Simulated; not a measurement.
# Sr3Fe4, PBE: a self-consistent calculation at fixed positions

Program: an electronic-structure code (development build), plane waves with its own PAW datasets. The system is an isolated atom, molecule or cluster in a periodic box.

## Input

Lengths are in Å, energies in eV and positions fractional. Keys for the starting density, mixing and convergence are left out.

```yaml
crystal:
  lattice:
    - [13.05314, 0.0, 0.0]
    - [0.0, 13.285544, 0.0]
    - [0.0, 0.0, 15.065161]
  atoms:
    - { symbol: Sr, position: [0.561002215, 0.454262643, 0.448356654] }
    - { symbol: Sr, position: [0.336239191, 0.352514155, 0.454103403] }
    - { symbol: Sr, position: [0.663760809, 0.669642635, 0.453109624] }
    - { symbol: Fe, position: [0.465087655, 0.469795838, 0.610214842] }
    - { symbol: Fe, position: [0.433515669, 0.330357365, 0.291332927] }
    - { symbol: Fe, position: [0.524174164, 0.57129118, 0.298027805] }
    - { symbol: Fe, position: [0.566046178, 0.547942757, 0.708667073] }
kpoints:
  mp_grid: { grid: [1, 1, 1], shift: [0.0, 0.0, 0.0] }
magnetization:
  spin_polarized: false
scf:
  occupations: { method: fermi_dirac }
  lower_state_search: "off"
hamiltonian:
  pseudopotentials: { kind: paw }
  xc: pbe
basis:
  ecutwfc: 420
```

## Result

- Free energy: -28532.0410 eV per cell, -4076.0059 eV per atom (its zero depends on the PAW datasets)
- Energy extrapolated to zero smearing: -28531.2535 eV per cell
- Valence electrons: 94
- k-points at the start of the run: 1
- Spin: not polarised

Electrons near each atom are the smooth valence density's integral over a sphere (radii in Å: Sr 1.40, Fe 1.40). The spheres may overlap, only waves up to 11 Å⁻¹ are summed, and the values aren't ionic charges.

| Atom | Electrons |
|---|---|
| Sr 1 | 8.20 |
| Sr 2 | 8.07 |
| Sr 3 | 7.97 |
| Fe 4 | 15.29 |
| Fe 5 | 15.05 |
| Fe 6 | 15.03 |
| Fe 7 | 15.10 |

Long-wave Fourier components of the smooth valence density, as its integral over the cell times exp(-iG·r), in electrons:

| h k l | d, Å | Re | Im |
|---|---|---|---|
| 0 0 1 | 15.065 | -52.0 | -13.5 |
| 0 1 0 | 13.286 | -71.7 | -7.23 |
| 1 0 0 | 13.053 | -78.3 | 2.36 |
| 0 1 1 | 9.964 | 29.4 | 6.49 |
| 0 1 -1 | 9.964 | 49.2 | 2.15 |
| 1 0 1 | 9.865 | 33.9 | 9.16 |
| 1 0 -1 | 9.865 | 47.1 | -11.6 |
| 1 1 0 | 9.311 | 41.4 | 2.45 |
| 1 -1 0 | 9.311 | 82.5 | -10.5 |
| 1 1 1 | 7.920 | -7.15 | 2.86 |
| 1 1 -1 | 7.920 | -31.2 | -9.28 |
| 1 -1 1 | 7.920 | -50.4 | -3.33 |
| 1 -1 -1 | 7.920 | -41.1 | 13.6 |
| 0 0 2 | 7.533 | -15.4 | 8.05 |

This state isn't known to be the ground state.
